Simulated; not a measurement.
# NdGa, PBE: a self-consistent calculation at fixed positions

Program: an electronic-structure code (development build), plane waves with its own PAW datasets. The cell is a known structure type with other elements put in, at an estimated volume. It was generated, and needn't be a real material.

## Input

Lengths are in Å, energies in eV and positions fractional. Keys for the starting density, mixing and convergence are left out.

```yaml
crystal:
  lattice:
    - [0.0, 2.979712, 2.979712]
    - [2.979712, 0.0, 2.979712]
    - [2.979712, 2.979712, 0.0]
  atoms:
    - { symbol: Nd, position: [0.0, 0.0, 0.0] }
    - { symbol: Ga, position: [0.5, 0.5, 0.5] }
kpoints:
  mp_grid: { grid: [5, 5, 5], shift: [0.0, 0.0, 0.0] }
magnetization:
  spin_polarized: false
scf:
  occupations: { method: fermi_dirac }
  lower_state_search: "off"
hamiltonian:
  pseudopotentials: { kind: paw }
  xc: pbe
basis:
  ecutwfc: 420
```

## Result

- Free energy: -11112.7663 eV per cell, -5556.3832 eV per atom (its zero depends on the PAW datasets)
- Energy extrapolated to zero smearing: -11112.4564 eV per cell
- Valence electrons: 27
- k-points at the start of the run: 10
- Spin: not polarised

Electrons near each atom are the smooth valence density's integral over a sphere (radii in Å: Nd 1.40, Ga 1.40). The spheres may overlap, only waves up to 11 Å⁻¹ are summed, and the values aren't ionic charges.

| Atom | Electrons |
|---|---|
| Nd 1 | 11.51 |
| Ga 2 | 12.15 |

Long-wave Fourier components of the smooth valence density, as the integral over the cell of the density times exp(-iG·r), in electrons:

| h k l | d, Å | Re | Im |
|---|---|---|---|
| 0 0 1 | 3.441 | -2.15 | 0.00 |
| 0 1 0 | 3.441 | -2.15 | 0.00 |
| 1 0 0 | 3.441 | -2.15 | 0.00 |
| 1 1 1 | 3.441 | -2.15 | 0.00 |
| 0 1 1 | 2.980 | 15.4 | 0.00 |
| 1 0 1 | 2.980 | 15.4 | 0.00 |
| 1 1 0 | 2.980 | 15.4 | 0.00 |
| 0 1 -1 | 2.107 | 10.8 | 0.00 |
| 1 0 -1 | 2.107 | 10.8 | 0.00 |
| 1 1 2 | 2.107 | 10.8 | 0.00 |
| 1 2 1 | 2.107 | 10.8 | 0.00 |
| 1 -1 0 | 2.107 | 10.8 | 0.00 |
| 2 1 1 | 2.107 | 10.8 | 0.00 |
| 0 1 2 | 1.797 | -3.98 | 0.00 |

This state isn't known to be the ground state. Spin polarisation was switched off, and a magnetic state may lie much lower.
